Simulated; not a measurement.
# RuZrF6, PBE +U: a self-consistent calculation at fixed positions

Program: an electronic-structure code (development build), plane waves with its own PAW datasets. The cell is a known structure type with other elements put in, then strained and with its atoms displaced. It was generated, and needn't be a real material.

## Input

Lengths are in Å, energies in eV and positions fractional. Keys for the starting density, mixing and convergence are left out.

```yaml
crystal:
  lattice:
    - [-0.010094, 3.962957, 3.96361]
    - [3.953074, -0.005965, 3.959482]
    - [3.953342, 3.959096, -0.006233]
  atoms:
    - { symbol: Ru, position: [0.009378, 0.00577, 0.969086] }
    - { symbol: Zr, position: [0.543699, 0.504366, 0.490006] }
    - { symbol: F, position: [0.772248, 0.241243, 0.23194] }
    - { symbol: F, position: [0.275781, 0.777648, 0.229404] }
    - { symbol: F, position: [0.267512, 0.73644, 0.746188] }
    - { symbol: F, position: [0.768358, 0.231243, 0.735365] }
    - { symbol: F, position: [0.243024, 0.250388, 0.748989] }
    - { symbol: F, position: [0.758429, 0.739393, 0.221811] }
kpoints:
  mp_grid: { grid: [4, 4, 4], shift: [0.5, 0.5, 0.5] }
magnetization:
  spin_polarized: true
scf:
  occupations: { method: fermi_dirac }
hamiltonian:
  pseudopotentials: { kind: paw }
  xc: pbe
  hubbard:
    projectors: all-electron-ortho-atomic
    sites: [{ species: Ru, l: d, u: 2.91, j: 0.81 }]
    double_counting: amf
basis:
  ecutwfc: 420
```

## Result

- Free energy: -14917.2834 eV per cell, -1864.6604 eV per atom (its zero depends on the PAW datasets)
- Energy extrapolated to zero smearing: -14917.2834 eV per cell
- Valence electrons: 70
- k-points at the start of the run: 32
- Spin: collinear, with every site's spin moment under 0.01 μB

Electrons near each atom are the smooth valence density's integral over a sphere (radii in Å: Ru 1.40, Zr 1.40, F 0.96). The spheres may overlap, only waves up to 11 Å⁻¹ are summed, and the values aren't ionic charges.

| Atom | Electrons |
|---|---|
| Ru 1 | 15.78 |
| Zr 2 | 10.95 |
| F 3 | 6.78 |
| F 4 | 6.74 |
| F 5 | 6.82 |
| F 6 | 6.88 |
| F 7 | 6.78 |
| F 8 | 6.86 |

Eigenvalues of the Hubbard occupation matrices (spin up; spin down):

- Ru 1 4d: 0.21 0.21 0.97 0.97 0.98; 0.21 0.21 0.97 0.97 0.98

Long-wave Fourier components of the smooth valence density, as its integral over the cell times exp(-iG·r), in electrons:

| h k l | d, Å | Re | Im |
|---|---|---|---|
| 1 0 0 | 4.582 | 5.05 | 1.37 |
| 0 0 1 | 4.576 | 5.94 | 2.00 |
| 0 1 0 | 4.576 | 5.49 | -0.33 |
| 1 1 1 | 4.567 | 1.81 | 2.99 |
| 1 1 0 | 3.965 | 30.6 | -6.33 |
| 1 0 1 | 3.964 | 31.0 | 0.75 |
| 0 1 1 | 3.958 | 30.9 | 2.90 |
| 1 0 -1 | 2.805 | 3.29 | -3.64 |
| 1 -1 0 | 2.804 | 4.00 | 1.29 |
| 0 1 -1 | 2.804 | 3.83 | -0.48 |
| 2 1 1 | 2.803 | 3.59 | -2.69 |
| 1 2 1 | 2.797 | 3.43 | -4.19 |
| 1 1 2 | 2.797 | 3.22 | 2.40 |
| 2 1 0 | 2.392 | 1.95 | 1.80 |

This state isn't known to be the ground state.
